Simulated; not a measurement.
# Ti2F6Tl2, PBE +U: a self-consistent calculation at fixed positions

Program: an electronic-structure code (development build), plane waves with its own PAW datasets. The cell is a known structure type with other elements put in, at an estimated volume. It was generated, and needn't be a real material.

## Input

Lengths are in Å, energies in eV and positions fractional. Keys for the starting density, mixing and convergence are left out.

```yaml
crystal:
  lattice:
    - [4.28282146, 0.0, 0.0]
    - [0.0, 4.28282146, 0.0]
    - [0.0, 0.0, 8.56564292]
  symmetry: { detect: false, time_reversal: true }
  atoms:
    - { symbol: Ti, position: [0.0, 0.0, 0.0], spin: 2.0 }
    - { symbol: Ti, position: [0.0, 0.0, 0.5], spin: -2.0 }
    - { symbol: F, position: [0.5, 0.0, 0.0] }
    - { symbol: F, position: [0.5, 0.0, 0.5] }
    - { symbol: F, position: [0.0, 0.5, 0.0] }
    - { symbol: F, position: [0.0, 0.5, 0.5] }
    - { symbol: F, position: [0.0, 0.0, 0.25] }
    - { symbol: F, position: [0.0, 0.0, 0.75] }
    - { symbol: Tl, position: [0.5, 0.5, 0.25] }
    - { symbol: Tl, position: [0.5, 0.5, 0.75] }
kpoints:
  mp_grid: { grid: [4, 4, 2], shift: [0.0, 0.0, 0.0] }
magnetization:
  spin_polarized: true
scf:
  occupations: { method: gaussian, width: 0.0192 }
hamiltonian:
  pseudopotentials: { kind: paw }
  xc: pbe
  hubbard:
    projectors: all-electron-ortho-atomic
    sites: [{ species: Ti, l: d, u_eff: 3.66 }]
basis:
  ecutwfc: 420
```

## Result

- Free energy: -32742.3860 eV per cell, -3274.2386 eV per atom (its zero depends on the PAW datasets)
- Energy extrapolated to zero smearing: -32742.3860 eV per cell
- Valence electrons: 92
- k-points at the start of the run: 20
- Spin: collinear
- Total spin moment of the cell: about 0.0 μB

Electrons near each atom are the smooth valence density's integral over a sphere (radii in Å: Ti 1.40, F 0.96, Tl 1.40). The spheres may overlap, only waves up to 11 Å⁻¹ are summed, and the values aren't ionic charges. The spin moments are the program's own, from other spheres that don't overlap.

| Atom | Electrons | Spin moment, μB |
|---|---|---|
| Ti 1 | 10.94 | 1.40 |
| Ti 2 | 10.94 | -1.40 |
| F 3 | 6.72 | 0.02 |
| F 4 | 6.72 | -0.02 |
| F 5 | 6.72 | 0.02 |
| F 6 | 6.72 | -0.02 |
| F 7 | 6.72 | 0.00 |
| F 8 | 6.72 | 0.00 |
| Tl 9 | 11.10 | 0.00 |
| Tl 10 | 11.10 | 0.00 |

Long-wave Fourier components of the smooth valence density, as its integral over the cell times exp(-iG·r), in electrons:

| h k l | d, Å | Re | Im |
|---|---|---|---|
| 0 0 2 | 4.283 | 12.3 | 0.00 |
| 0 1 0 | 4.283 | 12.3 | 0.00 |
| 1 0 0 | 4.283 | 12.3 | 0.00 |
| 1 0 1 | 3.831 | 0.06 | 0.00 |
| 1 0 -1 | 3.831 | -0.06 | 0.00 |
| 0 1 2 | 3.028 | 17.6 | 0.00 |
| 0 1 -2 | 3.028 | 17.8 | 0.00 |
| 1 0 2 | 3.028 | 17.7 | 0.00 |
| 1 0 -2 | 3.028 | 17.7 | 0.00 |
| 1 1 0 | 3.028 | 17.7 | 0.00 |
| 1 -1 0 | 3.028 | 17.7 | 0.00 |
| 1 1 1 | 2.855 | -0.08 | 0.00 |
| 1 1 -1 | 2.855 | -0.13 | 0.00 |
| 1 -1 1 | 2.855 | 0.13 | 0.00 |

This state isn't known to be the ground state.
